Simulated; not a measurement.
# Os2Ga4, r2SCAN: a self-consistent calculation at fixed positions

Program: an electronic-structure code (development build), plane waves with its own PAW datasets. The cell is a slab in vacuum. It was generated, and needn't be a real material.

## Input

Lengths are in Å, energies in eV and positions fractional. Keys for the starting density, mixing and convergence are left out.

```yaml
crystal:
  lattice:
    - [4.682511, 0.0, 0.0]
    - [-2.287569, 4.309727, 0.0]
    - [0.0, 0.0, 20.49091414]
  atoms:
    - { symbol: Os, position: [0.500049, 0.02091, 0.585182] }
    - { symbol: Os, position: [0.462761, 0.509946, 0.48523214] }
    - { symbol: Ga, position: [0.9831, 0.009037, 0.51604937] }
    - { symbol: Ga, position: [0.482994, 0.008644, 0.45164625] }
    - { symbol: Ga, position: [0.990823, 0.520107, 0.55534028] }
    - { symbol: Ga, position: [0.965687, 0.503618, 0.414818] }
kpoints:
  mp_grid: { grid: [4, 4, 1], shift: [0.0, 0.5, 0.0] }
magnetization:
  spin_polarized: false
scf:
  occupations: { method: cold, width: 0.0957 }
  lower_state_search: "off"
hamiltonian:
  pseudopotentials: { kind: paw }
  xc: r2scan
efield:
  axis: 3
  dipole_correction: true
basis:
  ecutwfc: 500
```

## Result

- Free energy: -37951.0265 eV per cell, -6325.1711 eV per atom (its zero depends on the PAW datasets)
- Energy extrapolated to zero smearing: -37951.0216 eV per cell
- Valence electrons: 84
- k-points at the start of the run: 8
- Spin: not polarised

Electrons near each atom are the smooth valence density's integral over a sphere (radii in Å: Os 1.40, Ga 1.40). The spheres may overlap, only waves up to 11 Å⁻¹ are summed, and the values aren't ionic charges.

| Atom | Electrons |
|---|---|
| Os 1 | 14.63 |
| Os 2 | 14.85 |
| Ga 3 | 12.39 |
| Ga 4 | 12.28 |
| Ga 5 | 12.28 |
| Ga 6 | 11.92 |

Long-wave Fourier components of the smooth valence density, as its integral over the cell times exp(-iG·r), in electrons:

| h k l | d, Å | Re | Im |
|---|---|---|---|
| 0 0 1 | 20.491 | -77.5 | 1.86 |
| 0 0 2 | 10.245 | 60.3 | -2.94 |
| 0 0 3 | 6.830 | -37.6 | 2.87 |
| 0 0 4 | 5.123 | 15.4 | -1.85 |
| 0 1 0 | 4.310 | -0.14 | -0.43 |
| 0 1 1 | 4.218 | 0.53 | 7.05 |
| 0 1 -1 | 4.218 | -0.29 | -6.46 |
| 1 0 0 | 4.136 | -2.39 | 0.11 |
| 0 0 5 | 4.098 | 1.34 | 0.46 |
| 1 -1 0 | 4.093 | -20.7 | -2.41 |
| 1 0 1 | 4.054 | 2.47 | -2.02 |
| 1 0 -1 | 4.054 | 2.03 | 2.36 |
| 1 -1 1 | 4.014 | 16.4 | 0.55 |
| 1 -1 -1 | 4.014 | 16.7 | 2.83 |

This state isn't known to be the ground state.
